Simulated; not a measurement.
# Ga2ZnNa6, PBE: a self-consistent calculation at fixed positions

Program: an electronic-structure code (development build), plane waves with its own PAW datasets. The cell is disordered. It was generated, and needn't be a real material.

## Input

Lengths are in Å, energies in eV and positions fractional. Keys for the starting density, mixing and convergence are left out.

```yaml
crystal:
  lattice:
    - [7.451036, 0.095376, -0.56536]
    - [-0.573775, 5.805051, -2.051353]
    - [-0.137198, 0.136931, 5.768631]
  atoms:
    - { symbol: Ga, position: [0.512761, 0.90948, 0.674001] }
    - { symbol: Ga, position: [0.611465, 0.642696, 0.255938] }
    - { symbol: Zn, position: [0.662029, 0.06024, 0.164364] }
    - { symbol: Na, position: [0.803556, 0.657243, 0.836708] }
    - { symbol: Na, position: [0.878203, 0.148342, 0.79148] }
    - { symbol: Na, position: [0.296987, 0.235039, 0.989879] }
    - { symbol: Na, position: [0.454489, 0.334891, 0.541582] }
    - { symbol: Na, position: [0.185142, 0.755749, 0.182768] }
    - { symbol: Na, position: [0.013175, 0.36457, 0.388699] }
kpoints:
  mp_grid: { grid: [3, 3, 4], shift: [0.0, 0.0, 0.0] }
magnetization:
  spin_polarized: false
scf:
  occupations: { method: fermi_dirac }
  lower_state_search: "off"
hamiltonian:
  pseudopotentials: { kind: paw }
  xc: pbe
basis:
  ecutwfc: 420
```

## Result

- Free energy: -19802.5634 eV per cell, -2200.2848 eV per atom (its zero depends on the PAW datasets)
- Energy extrapolated to zero smearing: -19802.4935 eV per cell
- Valence electrons: 92
- k-points at the start of the run: 19
- Spin: not polarised

Electrons near each atom are the smooth valence density's integral over a sphere (radii in Å: Ga 1.40, Zn 1.40, Na 1.40). The spheres may overlap, only waves up to 11 Å⁻¹ are summed, and the values aren't ionic charges.

| Atom | Electrons |
|---|---|
| Ga 1 | 11.81 |
| Ga 2 | 11.76 |
| Zn 3 | 11.01 |
| Na 4 | 8.31 |
| Na 5 | 8.29 |
| Na 6 | 8.31 |
| Na 7 | 8.29 |
| Na 8 | 8.22 |
| Na 9 | 8.28 |

Long-wave Fourier components of the smooth valence density, as its integral over the cell times exp(-iG·r), in electrons:

| h k l | d, Å | Re | Im |
|---|---|---|---|
| 1 0 0 | 7.406 | -17.3 | 13.3 |
| 0 1 0 | 5.861 | 4.58 | -1.34 |
| 0 0 1 | 5.452 | 3.37 | -5.72 |
| 0 1 -1 | 4.819 | 2.30 | -6.84 |
| 1 -1 0 | 4.813 | -1.30 | 11.2 |
| 1 0 -1 | 4.671 | 8.96 | 0.28 |
| 1 1 0 | 4.405 | -15.3 | -2.76 |
| 1 0 1 | 4.155 | 2.13 | 2.17 |
| 1 1 -1 | 4.102 | -2.60 | 14.4 |
| 1 -1 1 | 3.979 | 5.47 | -2.20 |
| 2 0 0 | 3.703 | 4.29 | -6.73 |
| 0 1 1 | 3.483 | 13.0 | 11.7 |
| 1 -1 -1 | 3.325 | 1.89 | -7.30 |
| 2 -1 0 | 3.267 | -20.0 | 4.17 |

This state isn't known to be the ground state.
